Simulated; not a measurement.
# Pb3Ni3F18, r2SCAN: a self-consistent calculation at fixed positions

Program: an electronic-structure code (development build), plane waves with its own PAW datasets. The cell is a slab in vacuum. It was generated, and needn't be a real material.

## Input

Lengths are in Å, energies in eV and positions fractional. Keys for the starting density, mixing and convergence are left out.

```yaml
crystal:
  lattice:
    - [5.3974, 0.0, 0.0]
    - [-2.697821, -5.079096, 0.0]
    - [0.0, 0.0, 25.395082]
  atoms:
    - { symbol: Pb, position: [0.755782, 0.326199, 0.116809] }
    - { symbol: Pb, position: [0.112401, 0.03918, 0.291396] }
    - { symbol: Pb, position: [0.445281, 0.74864, 0.466554] }
    - { symbol: Ni, position: [0.071106, 0.962946, 0.030411], spin: 2.0 }
    - { symbol: Ni, position: [0.412275, 0.686475, 0.201048], spin: 2.0 }
    - { symbol: Ni, position: [0.763695, 0.413904, 0.372252], spin: 2.0 }
    - { symbol: F, position: [0.498861, 0.543114, 0.135322] }
    - { symbol: F, position: [0.907556, 0.250023, 0.313712] }
    - { symbol: F, position: [0.215853, 0.94431, 0.490206] }
    - { symbol: F, position: [0.040107, 0.690786, 0.07295] }
    - { symbol: F, position: [0.415607, 0.368098, 0.250775] }
    - { symbol: F, position: [0.785344, 0.099908, 0.421224] }
    - { symbol: F, position: [0.648018, 0.749722, 0.009313] }
    - { symbol: F, position: [0.980512, 0.438372, 0.189889] }
    - { symbol: F, position: [0.331904, 0.146658, 0.361219] }
    - { symbol: F, position: [0.950549, 0.058828, 0.094671] }
    - { symbol: F, position: [0.338646, 0.781266, 0.269683] }
    - { symbol: F, position: [0.666362, 0.488659, 0.448177] }
    - { symbol: F, position: [0.462262, 0.000624, 0.164199] }
    - { symbol: F, position: [0.76701, 0.670629, 0.338479] }
    - { symbol: F, position: [0.143401, 0.40008, 0.519108] }
    - { symbol: F, position: [0.498942, 0.192078, 0.045022] }
    - { symbol: F, position: [0.864931, 0.89561, 0.216502] }
    - { symbol: F, position: [0.179666, 0.598335, 0.400477] }
kpoints:
  mp_grid: { grid: [4, 4, 1], shift: [0.0, 0.5, 0.0] }
magnetization:
  spin_polarized: true
scf:
  occupations: { method: fermi_dirac }
hamiltonian:
  pseudopotentials: { kind: paw }
  xc: r2scan
basis:
  ecutwfc: 500
```

## Result

- Free energy: -67865.5912 eV per cell, -2827.7330 eV per atom (its zero depends on the PAW datasets)
- Energy extrapolated to zero smearing: -67865.5350 eV per cell
- Valence electrons: 222
- k-points at the start of the run: 8
- Spin: collinear

Electrons near each atom are the smooth valence density's integral over a sphere (radii in Å: Pb 1.40, Ni 1.38, F 0.96). The spheres may overlap, only waves up to 11 Å⁻¹ are summed, and the values aren't ionic charges. The spin moments are the program's own, from other spheres that don't overlap.

| Atom | Electrons | Spin moment, μB |
|---|---|---|
| Pb 1 | 11.73 | -0.01 |
| Pb 2 | 11.85 | 0.00 |
| Pb 3 | 11.68 | 0.00 |
| Ni 4 | 17.26 | 1.63 |
| Ni 5 | 17.30 | 1.71 |
| Ni 6 | 17.66 | 1.64 |
| F 7 | 6.67 | 0.03 |
| F 8 | 6.71 | 0.02 |
| F 9 | 6.60 | 0.01 |
| F 10 | 6.72 | 0.04 |
| F 11 | 6.68 | 0.02 |
| F 12 | 6.61 | 0.01 |
| F 13 | 6.60 | 0.17 |
| F 14 | 6.67 | 0.04 |
| F 15 | 6.69 | 0.03 |
| F 16 | 6.67 | 0.06 |
| F 17 | 6.67 | 0.05 |
| F 18 | 6.61 | 0.07 |
| F 19 | 6.71 | 0.03 |
| F 20 | 6.77 | 0.07 |
| F 21 | 6.54 | -0.01 |
| F 22 | 6.66 | 0.03 |
| F 23 | 6.64 | 0.03 |
| F 24 | 6.71 | 0.03 |

Long-wave Fourier components of the smooth valence density, as its integral over the cell times exp(-iG·r), in electrons:

| h k l | d, Å | Re | Im |
|---|---|---|---|
| 0 0 1 | 25.395 | -2.47 | -133 |
| 0 0 2 | 12.697 | 9.70 | -1.87 |
| 0 0 3 | 8.465 | -0.73 | -40.6 |
| 0 0 4 | 6.349 | 8.88 | -2.90 |
| 0 1 0 | 5.079 | -1.81 | 9.61 |
| 0 0 5 | 5.079 | 9.38 | -17.7 |
| 0 1 1 | 4.981 | 25.9 | 14.1 |
| 0 1 -1 | 4.981 | 21.0 | -0.10 |
| 1 0 0 | 4.767 | 0.77 | 0.67 |
| 1 -1 0 | 4.766 | -0.56 | -6.85 |
| 0 1 2 | 4.716 | 20.3 | -6.30 |
| 0 1 -2 | 4.716 | 1.93 | 12.8 |
| 1 0 1 | 4.685 | 10.6 | 7.84 |
| 1 0 -1 | 4.685 | 2.86 | -0.50 |

This state isn't known to be the ground state.
